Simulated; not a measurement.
# Os2LaSi2, a composed functional: a self-consistent calculation at fixed positions

Program: an electronic-structure code (development build), plane waves with its own PAW datasets. The cell is a known structure type with other elements put in, then strained and with its atoms displaced. It was generated, and needn't be a real material.

## Input

Lengths are in Å, energies in eV and positions fractional. Keys for the starting density, mixing and convergence are left out.

```yaml
crystal:
  lattice:
    - [0.062175, 4.200058, 0.137221]
    - [4.231667, 0.062175, -0.031269]
    - [2.183876, 1.968946, -4.775327]
  atoms:
    - { symbol: Os, position: [0.742616, 0.312465, 0.453052] }
    - { symbol: Os, position: [0.325461, 0.805304, 0.42746] }
    - { symbol: La, position: [0.947904, 0.066893, 0.988517] }
    - { symbol: Si, position: [0.415051, 0.426152, 0.213951] }
    - { symbol: Si, position: [0.603033, 0.617915, 0.706273] }
kpoints:
  mp_grid: { grid: [3, 3, 3], shift: [0, 0, 0] }
magnetization:
  spin_polarized: false
scf:
  occupations: { method: fermi_dirac }
hamiltonian:
  pseudopotentials: { kind: paw }
  xc: { exchange: pbesol, correlation: pbesol, exx: { coeff: 0.446 } }
basis:
  ecutwfc: 420
```

## Result

The hybrid ran on the mesh above. Its free energy and density were then corrected to a 5×5×4 mesh, by adding the change that a PBEsol run showed between the two meshes.

- Free energy: -30103.3567 eV per cell, -6020.6713 eV per atom (its zero depends on the PAW datasets)
- Valence electrons: 51
- k-points at the start of the run: 14
- Spin: not polarised

Electrons near each atom are the smooth valence density's integral over a sphere (radii in Å: Os 1.40, La 1.40, Si 1.40). The spheres may overlap, only waves up to 11 Å⁻¹ are summed, and the values aren't ionic charges.

| Atom | Electrons |
|---|---|
| Os 1 | 15.35 |
| Os 2 | 15.38 |
| La 3 | 8.31 |
| Si 4 | 4.47 |
| Si 5 | 4.33 |

Long-wave Fourier components of the smooth valence density, as its integral over the cell times exp(-iG·r), in electrons:

| h k l | d, Å | Re | Im |
|---|---|---|---|
| 0 0 1 | 4.820 | -16.8 | -8.90 |
| 1 0 0 | 3.941 | -3.48 | 3.39 |
| 0 1 1 | 3.897 | 5.77 | -2.22 |
| 0 1 0 | 3.850 | 1.71 | -1.73 |
| 1 0 1 | 3.754 | 7.20 | 2.49 |
| 1 1 1 | 3.023 | -11.8 | 3.88 |
| 1 -1 0 | 2.933 | -12.1 | 0.07 |
| 1 0 -1 | 2.636 | 8.13 | -2.47 |
| 1 1 0 | 2.604 | 16.0 | -8.72 |
| 0 1 2 | 2.579 | 1.24 | -1.42 |
| 1 -1 -1 | 2.573 | 16.1 | -1.29 |
| 0 1 -1 | 2.539 | 2.55 | -1.09 |
| 1 1 2 | 2.521 | 16.8 | 2.38 |
| 1 0 2 | 2.472 | 1.88 | 0.84 |

This state isn't known to be the ground state.
